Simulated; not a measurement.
# Cl2Mn2Rh2, PBE: a self-consistent calculation at fixed positions

Program: an electronic-structure code (development build), plane waves with its own PAW datasets. The cell is a known structure type with other elements put in, at an estimated volume. It was generated, and needn't be a real material.

## Input

Lengths are in Å, energies in eV and positions fractional. Keys for the starting density, mixing and convergence are left out.

```yaml
crystal:
  lattice:
    - [4.005099, 0.0, 0.0]
    - [0.0, 4.005099, 0.0]
    - [0.0, 0.0, 6.597384]
  atoms:
    - { symbol: Cl, position: [0.25, 0.25, 0.6526] }
    - { symbol: Cl, position: [0.75, 0.75, 0.3474] }
    - { symbol: Mn, position: [0.25, 0.25, 0.2091] }
    - { symbol: Mn, position: [0.75, 0.75, 0.7909] }
    - { symbol: Rh, position: [0.75, 0.25, 0.0] }
    - { symbol: Rh, position: [0.25, 0.75, 0.0] }
kpoints:
  mp_grid: { grid: [5, 5, 3], shift: [0.0, 0.0, 0.5] }
magnetization:
  spin_polarized: false
scf:
  occupations: { method: fermi_dirac }
  lower_state_search: "off"
hamiltonian:
  pseudopotentials: { kind: paw }
  xc: pbe
basis:
  ecutwfc: 420
```

## Result

- Free energy: -22759.0283 eV per cell, -3793.1714 eV per atom (its zero depends on the PAW datasets)
- Energy extrapolated to zero smearing: -22758.7896 eV per cell
- Valence electrons: 78
- k-points at the start of the run: 12
- Spin: not polarised

Electrons near each atom are the smooth valence density's integral over a sphere (radii in Å: Cl 1.28, Mn 1.40, Rh 1.40). The spheres may overlap, only waves up to 11 Å⁻¹ are summed, and the values aren't ionic charges.

| Atom | Electrons |
|---|---|
| Cl 1 | 6.13 |
| Cl 2 | 6.13 |
| Mn 3 | 14.48 |
| Mn 4 | 14.48 |
| Rh 5 | 16.33 |
| Rh 6 | 16.33 |

Long-wave Fourier components of the smooth valence density, as its integral over the cell times exp(-iG·r), in electrons:

| h k l | d, Å | Re | Im |
|---|---|---|---|
| 0 0 1 | 6.597 | 30.6 | 0.00 |
| 0 1 1 | 3.424 | -14.8 | 0.00 |
| 0 1 -1 | 3.424 | 14.8 | 0.00 |
| 1 0 1 | 3.424 | -14.8 | 0.00 |
| 1 0 -1 | 3.424 | 14.8 | 0.00 |
| 0 0 2 | 3.299 | 1.49 | 0.00 |
| 1 1 0 | 2.832 | -6.06 | 0.00 |
| 1 -1 0 | 2.832 | 6.06 | 0.00 |
| 1 1 1 | 2.602 | 16.9 | 0.00 |
| 1 1 -1 | 2.602 | 16.9 | 0.00 |
| 1 -1 1 | 2.602 | -16.9 | 0.00 |
| 1 -1 -1 | 2.602 | -16.9 | 0.00 |
| 0 1 2 | 2.546 | -14.5 | 0.00 |
| 0 1 -2 | 2.546 | 14.5 | 0.00 |

This state isn't known to be the ground state.
